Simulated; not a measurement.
# Bi4Ni4, PBE with spin-orbit coupling: a self-consistent calculation at fixed positions

Program: an electronic-structure code (development build), plane waves with its own PAW datasets. The cell is a known structure type with other elements put in, at an estimated volume. It was generated, and needn't be a real material.

## Input

Lengths are in Å, energies in eV and positions fractional. Keys for the starting density, mixing and convergence are left out.

```yaml
crystal:
  lattice:
    - [5.135277, 0.0, 0.0]
    - [0.0, 4.186997, 0.0]
    - [0.0, 0.0, 7.785125]
  atoms:
    - { symbol: Bi, position: [0.25, 0.5, 0.18132] }
    - { symbol: Bi, position: [0.75, 0.5, 0.81868] }
    - { symbol: Ni, position: [0.25, 0.0, 0.41838] }
    - { symbol: Ni, position: [0.75, 0.0, 0.58162] }
    - { symbol: Bi, position: [0.25, 0.0, 0.75927] }
    - { symbol: Bi, position: [0.75, 0.0, 0.24073] }
    - { symbol: Ni, position: [0.0, 0.5, 0.5] }
    - { symbol: Ni, position: [0.5, 0.5, 0.5] }
kpoints:
  mp_grid: { grid: [4, 4, 3], shift: [0.5, 0.0, 0.5] }
magnetization:
  noncollinear: true
  spin_orbit: true
scf:
  occupations: { method: fermi_dirac }
hamiltonian:
  pseudopotentials: { kind: paw_fr }
  xc: pbe
basis:
  ecutwfc: 420
```

## Result

- Free energy: -73113.3060 eV per cell, -9139.1633 eV per atom (its zero depends on the PAW datasets)
- Energy extrapolated to zero smearing: -73113.1827 eV per cell
- Valence electrons: 132
- k-points at the start of the run: 12
- Spin: spinor wavefunctions, with every site's spin moment under 0.01 μB

Electrons near each atom are the smooth valence density's integral over a sphere (radii in Å: Bi 1.40, Ni 1.38). The spheres may overlap, only waves up to 11 Å⁻¹ are summed, and the values aren't ionic charges.

| Atom | Electrons |
|---|---|
| Bi 1 | 12.88 |
| Bi 2 | 12.88 |
| Ni 3 | 17.68 |
| Ni 4 | 17.68 |
| Bi 5 | 12.86 |
| Bi 6 | 12.86 |
| Ni 7 | 17.65 |
| Ni 8 | 17.65 |

Long-wave Fourier components of the smooth valence density, as its integral over the cell times exp(-iG·r), in electrons:

| h k l | d, Å | Re | Im |
|---|---|---|---|
| 0 0 1 | 7.785 | -51.6 | 0.00 |
| 1 0 1 | 4.287 | -13.4 | 0.00 |
| 1 0 -1 | 4.287 | 13.4 | 0.00 |
| 0 1 0 | 4.187 | -0.05 | 0.00 |
| 0 0 2 | 3.893 | 13.2 | 0.00 |
| 0 1 1 | 3.688 | -3.09 | 0.00 |
| 0 1 -1 | 3.688 | -3.09 | 0.00 |
| 1 0 2 | 3.102 | 13.1 | 0.00 |
| 1 0 -2 | 3.102 | -13.1 | 0.00 |
| 1 1 1 | 2.995 | 16.7 | 0.00 |
| 1 1 -1 | 2.995 | -16.7 | 0.00 |
| 1 -1 1 | 2.995 | 16.7 | 0.00 |
| 1 -1 -1 | 2.995 | -16.7 | 0.00 |
| 0 1 2 | 2.851 | -17.9 | 0.00 |

This state isn't known to be the ground state.
